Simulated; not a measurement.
# Nb2Cu4Se8K2, PBE: a self-consistent calculation at fixed positions

Program: an electronic-structure code (development build), plane waves with its own PAW datasets. The cell is a slab in vacuum. It was generated, and needn't be a real material.

## Input

Lengths are in Å, energies in eV and positions fractional. Keys for the starting density, mixing and convergence are left out.

```yaml
crystal:
  lattice:
    - [9.952043, 0.0, 0.0]
    - [1.585946, -5.224663, 0.0]
    - [0.0, 0.0, 20.06530264]
  atoms:
    - { symbol: Nb, position: [0.237719, 0.371819, 0.44973576] }
    - { symbol: Nb, position: [0.76313, 0.60667, 0.64124274] }
    - { symbol: Cu, position: [0.994867, 0.471007, 0.54435163] }
    - { symbol: Cu, position: [0.008211, 0.467224, 0.3571881] }
    - { symbol: Se, position: [0.002977, 0.738933, 0.44982776] }
    - { symbol: Se, position: [0.985981, 0.733596, 0.63472506] }
    - { symbol: K, position: [0.630638, 0.923961, 0.4463584] }
    - { symbol: K, position: [0.370286, 0.544276, 0.64174879] }
    - { symbol: Se, position: [0.435894, 0.524258, 0.44661843] }
    - { symbol: Se, position: [0.567966, 0.954969, 0.64023464] }
    - { symbol: Cu, position: [0.210562, 0.872129, 0.4569105] }
    - { symbol: Cu, position: [0.793745, 0.092175, 0.643724] }
    - { symbol: Se, position: [0.217096, 0.150199, 0.55135936] }
    - { symbol: Se, position: [0.767657, 0.365162, 0.54374757] }
    - { symbol: Se, position: [0.21707, 0.145127, 0.356276] }
    - { symbol: Se, position: [0.768377, 0.370252, 0.35998939] }
kpoints:
  mp_grid: { grid: [2, 4, 1], shift: [0.0, 0.0, 0.0] }
magnetization:
  spin_polarized: false
scf:
  occupations: { method: fermi_dirac }
hamiltonian:
  pseudopotentials: { kind: paw }
  xc: pbe
basis:
  ecutwfc: 420
```

## Result

- Free energy: -82439.1781 eV per cell, -5152.4486 eV per atom (its zero depends on the PAW datasets)
- Energy extrapolated to zero smearing: -82438.9971 eV per cell
- Valence electrons: 248
- k-points at the start of the run: 6
- Spin: not polarised

Electrons near each atom are the smooth valence density's integral over a sphere (radii in Å: Nb 1.40, Cu 1.40, Se 1.40, K 1.40). The spheres may overlap, only waves up to 11 Å⁻¹ are summed, and the values aren't ionic charges.

| Atom | Electrons |
|---|---|
| Nb 1 | 11.66 |
| Nb 2 | 11.52 |
| Cu 3 | 18.76 |
| Cu 4 | 18.48 |
| Se 5 | 15.14 |
| Se 6 | 15.17 |
| K 7 | 7.81 |
| K 8 | 7.80 |
| Se 9 | 15.15 |
| Se 10 | 15.20 |
| Cu 11 | 18.72 |
| Cu 12 | 18.60 |
| Se 13 | 15.20 |
| Se 14 | 15.15 |
| Se 15 | 15.27 |
| Se 16 | 14.75 |

Long-wave Fourier components of the smooth valence density, as its integral over the cell times exp(-iG·r), in electrons:

| h k l | d, Å | Re | Im |
|---|---|---|---|
| 0 0 1 | 20.065 | -195 | 8.55 |
| 0 0 2 | 10.033 | 73.8 | -6.80 |
| 1 0 0 | 9.523 | 49.2 | 1.59 |
| 1 0 1 | 8.603 | -72.1 | -2.06 |
| 1 0 -1 | 8.603 | -6.20 | 18.5 |
| 1 0 2 | 6.907 | 61.2 | -20.8 |
| 1 0 -2 | 6.907 | -28.9 | -36.4 |
| 0 0 3 | 6.688 | 30.6 | -6.08 |
| 1 0 3 | 5.473 | -28.4 | 49.4 |
| 1 0 -3 | 5.473 | 36.8 | 32.1 |
| 1 1 0 | 5.272 | -24.9 | -7.45 |
| 0 1 0 | 5.225 | -27.7 | -8.76 |
| 1 1 1 | 5.098 | -6.64 | 8.29 |
| 1 1 -1 | 5.098 | 39.8 | 5.16 |

This state isn't known to be the ground state.
